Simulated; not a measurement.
# Bi4Er4GdH2, r2SCAN: a self-consistent calculation at fixed positions

Program: an electronic-structure code (development build), plane waves with its own PAW datasets. The cell is a stack of two films. It was generated, and needn't be a real material.

## Input

Lengths are in Å, energies in eV and positions fractional. Keys for the starting density, mixing and convergence are left out.

```yaml
crystal:
  lattice:
    - [4.09811, 0.031258, 0.004162]
    - [2.021985, -3.550417, -0.011452]
    - [0.020361, 0.076442, 19.745328]
  atoms:
    - { symbol: Bi, position: [0.884697, 0.554016, 0.159884] }
    - { symbol: Bi, position: [0.223157, 0.990172, 0.364593] }
    - { symbol: Bi, position: [0.501845, 0.21824, 0.574771] }
    - { symbol: Bi, position: [0.84433, 0.66848, 0.776231] }
    - { symbol: Er, position: [0.178406, 0.894326, 0.057161] }
    - { symbol: Er, position: [0.543431, 0.224224, 0.258321] }
    - { symbol: Er, position: [0.828607, 0.649271, 0.471288] }
    - { symbol: Er, position: [0.26766, 0.871539, 0.669461] }
    - { symbol: Gd, position: [0.858471, 0.154646, 0.938221] }
    - { symbol: H, position: [0.15237, 0.52044, 0.955429] }
    - { symbol: H, position: [0.409773, 0.898141, 0.892589] }
kpoints:
  mp_grid: { grid: [5, 5, 1], shift: [0.0, 0.5, 0.0] }
magnetization:
  spin_polarized: false
scf:
  occupations: { method: fermi_dirac }
  lower_state_search: standard
hamiltonian:
  pseudopotentials: { kind: paw }
  xc: r2scan
basis:
  ecutwfc: 500
```

## Result

- Free energy: -107406.0331 eV per cell, -9764.1848 eV per atom (its zero depends on the PAW datasets)
- Energy extrapolated to zero smearing: -107405.2450 eV per cell
- Valence electrons: 168
- k-points at the start of the run: 13
- Spin: not polarised

Electrons near each atom are the smooth valence density's integral over a sphere (radii in Å: Bi 1.40, Er 1.40, Gd 1.40, H 0.66). The spheres may overlap, only waves up to 11 Å⁻¹ are summed, and the values aren't ionic charges.

| Atom | Electrons |
|---|---|
| Bi 1 | 13.12 |
| Bi 2 | 13.07 |
| Bi 3 | 13.17 |
| Bi 4 | 12.86 |
| Er 5 | 20.07 |
| Er 6 | 20.00 |
| Er 7 | 19.97 |
| Er 8 | 20.04 |
| Gd 9 | 15.88 |
| H 10 | 0.65 |
| H 11 | 0.62 |

Long-wave Fourier components of the smooth valence density, as its integral over the cell times exp(-iG·r), in electrons:

| h k l | d, Å | Re | Im |
|---|---|---|---|
| 0 0 1 | 19.745 | -7.13 | -8.93 |
| 0 0 2 | 9.872 | 3.73 | -14.2 |
| 0 0 3 | 6.582 | 11.3 | -0.54 |
| 0 0 4 | 4.936 | 12.8 | 9.83 |
| 0 0 5 | 3.949 | -11.2 | -13.9 |
| 1 0 0 | 3.576 | 9.15 | 0.97 |
| 0 1 0 | 3.566 | 21.3 | 12.0 |
| 1 1 0 | 3.530 | 4.11 | -9.33 |
| 1 0 1 | 3.523 | 22.9 | 4.50 |
| 1 0 -1 | 3.516 | 16.1 | -8.12 |
| 0 1 -1 | 3.514 | 25.8 | -9.79 |
| 0 1 1 | 3.504 | -9.21 | -2.16 |
| 1 1 -1 | 3.476 | 18.5 | -8.94 |
| 1 1 1 | 3.474 | 37.7 | 0.87 |

This state isn't known to be the ground state.
